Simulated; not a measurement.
# K2YF6Mo, r2SCAN: a self-consistent calculation at fixed positions

Program: an electronic-structure code (development build), plane waves with its own PAW datasets. The cell is a known structure type with other elements put in, at an estimated volume. It was generated, and needn't be a real material.

## Input

Lengths are in Å, energies in eV and positions fractional. Keys for the starting density, mixing and convergence are left out.

```yaml
crystal:
  lattice:
    - [0.0, 4.289636, 4.289636]
    - [4.289636, 0.0, 4.289636]
    - [4.289636, 4.289636, 0.0]
  atoms:
    - { symbol: K, position: [0.25, 0.25, 0.25] }
    - { symbol: K, position: [0.75, 0.75, 0.75] }
    - { symbol: "Y", position: [0.5, 0.5, 0.5] }
    - { symbol: F, position: [0.76, 0.24, 0.24] }
    - { symbol: F, position: [0.24, 0.76, 0.24] }
    - { symbol: F, position: [0.24, 0.76, 0.76] }
    - { symbol: F, position: [0.76, 0.24, 0.76] }
    - { symbol: F, position: [0.24, 0.24, 0.76] }
    - { symbol: F, position: [0.76, 0.76, 0.24] }
    - { symbol: Mo, position: [0.0, 0.0, 0.0] }
kpoints:
  mp_grid: { grid: [4, 4, 4], shift: [0.0, 0.0, 0.0] }
magnetization:
  spin_polarized: false
scf:
  occupations: { method: fermi_dirac }
  lower_state_search: "off"
hamiltonian:
  pseudopotentials: { kind: paw }
  xc: r2scan
basis:
  ecutwfc: 500
```

## Result

- Free energy: -16779.6380 eV per cell, -1677.9638 eV per atom (its zero depends on the PAW datasets)
- Energy extrapolated to zero smearing: -16779.4978 eV per cell
- Valence electrons: 85
- k-points at the start of the run: 8
- Spin: not polarised

Electrons near each atom are the smooth valence density's integral over a sphere (radii in Å: K 1.40, Y 1.40, F 0.96, Mo 1.40). The spheres may overlap, only waves up to 11 Å⁻¹ are summed, and the values aren't ionic charges.

| Atom | Electrons |
|---|---|
| K 1 | 7.82 |
| K 2 | 7.82 |
| Y 3 | 9.03 |
| F 4 | 6.77 |
| F 5 | 6.77 |
| F 6 | 6.77 |
| F 7 | 6.77 |
| F 8 | 6.77 |
| F 9 | 6.77 |
| Mo 10 | 13.10 |

Long-wave Fourier components of the smooth valence density, as its integral over the cell times exp(-iG·r), in electrons:

| h k l | d, Å | Re | Im |
|---|---|---|---|
| 0 0 1 | 4.953 | 5.60 | 0.00 |
| 0 1 0 | 4.953 | 5.60 | 0.00 |
| 1 0 0 | 4.953 | 5.60 | 0.00 |
| 1 1 1 | 4.953 | 5.60 | 0.00 |
| 0 1 1 | 4.290 | 17.3 | 0.00 |
| 1 0 1 | 4.290 | 17.3 | 0.00 |
| 1 1 0 | 4.290 | 17.3 | 0.00 |
| 0 1 -1 | 3.033 | 12.5 | 0.00 |
| 1 0 -1 | 3.033 | 12.5 | 0.00 |
| 1 1 2 | 3.033 | 12.5 | 0.00 |
| 1 2 1 | 3.033 | 12.5 | 0.00 |
| 1 -1 0 | 3.033 | 12.5 | 0.00 |
| 2 1 1 | 3.033 | 12.5 | 0.00 |
| 0 1 2 | 2.587 | 1.58 | 0.00 |

This state isn't known to be the ground state.
